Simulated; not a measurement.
# C2, PBE: a self-consistent calculation at fixed positions

Program: an electronic-structure code (development build), plane waves with its own PAW datasets. The cell is a known structure type with other elements put in, then strained and with its atoms displaced. It was generated, and needn't be a real material.

## Input

Lengths are in Å, energies in eV and positions fractional. Keys for the starting density, mixing and convergence are left out.

```yaml
crystal:
  lattice:
    - [1.986898, -0.005037, -0.025071]
    - [1.000781, -2.948463, -0.060362]
    - [0.11455, -0.039767, -2.367377]
  atoms:
    - { symbol: C, position: [0.154147, 0.745136, 0.729425] }
    - { symbol: C, position: [0.85484, 0.264984, 0.273939] }
kpoints:
  mp_grid: { grid: [9, 6, 7], shift: [0.0, 0.0, 0.0] }
magnetization:
  spin_polarized: false
scf:
  occupations: { method: fermi_dirac }
  lower_state_search: "off"
hamiltonian:
  pseudopotentials: { kind: paw }
  xc: pbe
basis:
  ecutwfc: 420
```

## Result

- Free energy: -493.9003 eV per cell, -246.9502 eV per atom (its zero depends on the PAW datasets)
- Energy extrapolated to zero smearing: -493.8861 eV per cell
- Valence electrons: 8
- k-points at the start of the run: 190
- Spin: not polarised

Electrons near each atom are the smooth valence density's integral over a sphere (radii in Å: C 1.06). The spheres may overlap, only waves up to 11 Å⁻¹ are summed, and the values aren't ionic charges.

| Atom | Electrons |
|---|---|
| C 1 | 3.52 |
| C 2 | 3.52 |

Long-wave Fourier components of the smooth valence density, as its integral over the cell times exp(-iG·r), in electrons:

| h k l | d, Å | Re | Im |
|---|---|---|---|
| 0 1 0 | 2.945 | -0.26 | 0.01 |
| 0 0 1 | 2.365 | -0.42 | 0.00 |
| 1 1 0 | 1.881 | 1.44 | -0.09 |
| 1 0 0 | 1.878 | 1.11 | -0.03 |
| 0 1 1 | 1.874 | -1.83 | 0.08 |
| 0 1 -1 | 1.815 | 1.67 | -0.04 |
| 1 1 1 | 1.524 | -0.69 | 0.05 |
| 1 0 1 | 1.506 | 0.61 | -0.02 |
| 0 2 0 | 1.472 | -0.71 | 0.05 |
| 1 0 -1 | 1.438 | -0.57 | 0.01 |
| 1 1 -1 | 1.426 | 0.32 | -0.02 |
| 1 2 0 | 1.397 | -0.36 | 0.03 |
| 1 -1 0 | 1.393 | -0.41 | 0.00 |
| 0 2 1 | 1.269 | 0.08 | -0.01 |

This state isn't known to be the ground state.
